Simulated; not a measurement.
# PLu, r2SCAN: a self-consistent calculation at fixed positions

Program: an electronic-structure code (development build), plane waves with its own PAW datasets. The cell is a known structure type with other elements put in, at an estimated volume. It was generated, and needn't be a real material.

## Input

Lengths are in Å, energies in eV and positions fractional. Keys for the starting density, mixing and convergence are left out.

```yaml
crystal:
  lattice:
    - [3.408265, 0.0, 0.0]
    - [0.0, 3.408265, 0.0]
    - [0.0, 0.0, 3.408265]
  atoms:
    - { symbol: P, position: [0.5, 0.5, 0.5] }
    - { symbol: Lu, position: [0.0, 0.0, 0.0] }
kpoints:
  mp_grid: { grid: [5, 5, 5], shift: [0.0, 0.0, 0.0] }
magnetization:
  spin_polarized: false
scf:
  occupations: { method: fermi_dirac, width: 0.0105 }
  lower_state_search: "off"
hamiltonian:
  pseudopotentials: { kind: paw }
  xc: r2scan
basis:
  ecutwfc: 500
```

## Result

- Free energy: -15505.0663 eV per cell, -7752.5332 eV per atom (its zero depends on the PAW datasets)
- Energy extrapolated to zero smearing: -15505.0656 eV per cell
- Valence electrons: 30
- k-points at the start of the run: 10
- Spin: not polarised

Electrons near each atom are the smooth valence density's integral over a sphere (radii in Å: P 1.39, Lu 1.40). The spheres may overlap, only waves up to 11 Å⁻¹ are summed, and the values aren't ionic charges.

| Atom | Electrons |
|---|---|
| P 1 | 4.59 |
| Lu 2 | 22.86 |

Long-wave Fourier components of the smooth valence density, as its integral over the cell times exp(-iG·r), in electrons:

| h k l | d, Å | Re | Im |
|---|---|---|---|
| 0 0 1 | 3.408 | 16.0 | 0.00 |
| 0 1 0 | 3.408 | 16.0 | 0.00 |
| 1 0 0 | 3.408 | 16.0 | 0.00 |
| 0 1 1 | 2.410 | 15.8 | 0.00 |
| 0 1 -1 | 2.410 | 15.8 | 0.00 |
| 1 0 1 | 2.410 | 15.8 | 0.00 |
| 1 0 -1 | 2.410 | 15.8 | 0.00 |
| 1 1 0 | 2.410 | 15.8 | 0.00 |
| 1 -1 0 | 2.410 | 15.8 | 0.00 |
| 1 1 1 | 1.968 | 12.2 | 0.00 |
| 1 1 -1 | 1.968 | 12.2 | 0.00 |
| 1 -1 1 | 1.968 | 12.2 | 0.00 |
| 1 -1 -1 | 1.968 | 12.2 | 0.00 |
| 0 0 2 | 1.704 | 10.3 | 0.00 |

This state isn't known to be the ground state.
